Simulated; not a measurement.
# SnSe4Cu2Hg, LC-ωPBE: a self-consistent calculation at fixed positions

Program: an electronic-structure code (development build), plane waves with its own PAW datasets. The cell is strained, with displaced atoms. It was generated, and needn't be a real material.

## Input

Lengths are in Å, energies in eV and positions fractional. Keys for the starting density, mixing and convergence are left out.

```yaml
crystal:
  lattice:
    - [-0.023305, 5.665872, -0.10253]
    - [5.821553, -0.023305, -0.073557]
    - [2.971168, 2.921706, -5.999231]
  atoms:
    - { symbol: Sn, position: [0.51, 0.507177, 0.993983] }
    - { symbol: Se, position: [0.395751, 0.389013, 0.733479] }
    - { symbol: Se, position: [0.599981, 0.113528, 0.273861] }
    - { symbol: Se, position: [0.889306, 0.876451, 0.712903] }
    - { symbol: Se, position: [0.117189, 0.604619, 0.286815] }
    - { symbol: Cu, position: [0.741212, 0.254593, 0.499322] }
    - { symbol: Cu, position: [0.235437, 0.742238, 0.515271] }
    - { symbol: Hg, position: [0.003913, 0.004595, 0.986779] }
kpoints:
  mp_grid: { grid: [3, 2, 2], shift: [0, 0, 0] }
magnetization:
  spin_polarized: false
scf:
  occupations: { method: cold, width: 0.0913 }
hamiltonian:
  pseudopotentials: { kind: paw }
  xc: lc_wpbe
basis:
  ecutwfc: 420
```

## Result

The hybrid ran on the mesh above. Its free energy and density were then corrected to a 4×4×3 mesh, by adding the change that a PBE run showed between the two meshes.

- Free energy: -54958.3534 eV per cell, -6869.7942 eV per atom (its zero depends on the PAW datasets)
- Valence electrons: 136
- k-points at the start of the run: 8
- Spin: not polarised

Electrons near each atom are the smooth valence density's integral over a sphere (radii in Å: Sn 1.40, Se 1.40, Cu 1.40, Hg 1.40). The spheres may overlap, only waves up to 11 Å⁻¹ are summed, and the values aren't ionic charges.

| Atom | Electrons |
|---|---|
| Sn 1 | 12.24 |
| Se 2 | 15.20 |
| Se 3 | 15.13 |
| Se 4 | 15.21 |
| Se 5 | 15.10 |
| Cu 6 | 18.56 |
| Cu 7 | 18.70 |
| Hg 8 | 18.54 |

Long-wave Fourier components of the smooth valence density, as its integral over the cell times exp(-iG·r), in electrons:

| h k l | d, Å | Re | Im |
|---|---|---|---|
| 0 0 1 | 5.907 | -16.3 | 3.51 |
| 0 1 1 | 5.274 | 3.66 | -1.54 |
| 1 0 1 | 5.178 | 3.43 | 1.54 |
| 0 1 0 | 5.170 | 3.05 | 0.19 |
| 1 0 0 | 5.038 | 4.93 | -0.40 |
| 1 -1 0 | 4.077 | -7.48 | -3.83 |
| 1 1 1 | 4.041 | -7.46 | -1.40 |
| 1 1 2 | 3.403 | 53.2 | -44.8 |
| 1 -1 1 | 3.368 | 54.7 | 47.9 |
| 1 -1 -1 | 3.343 | 51.8 | -43.6 |
| 0 1 2 | 3.300 | 8.86 | -1.05 |
| 1 0 2 | 3.288 | 7.75 | 1.52 |
| 1 1 0 | 3.271 | 51.0 | 46.0 |
| 0 1 -1 | 3.224 | 8.27 | -1.67 |

This state isn't known to be the ground state.
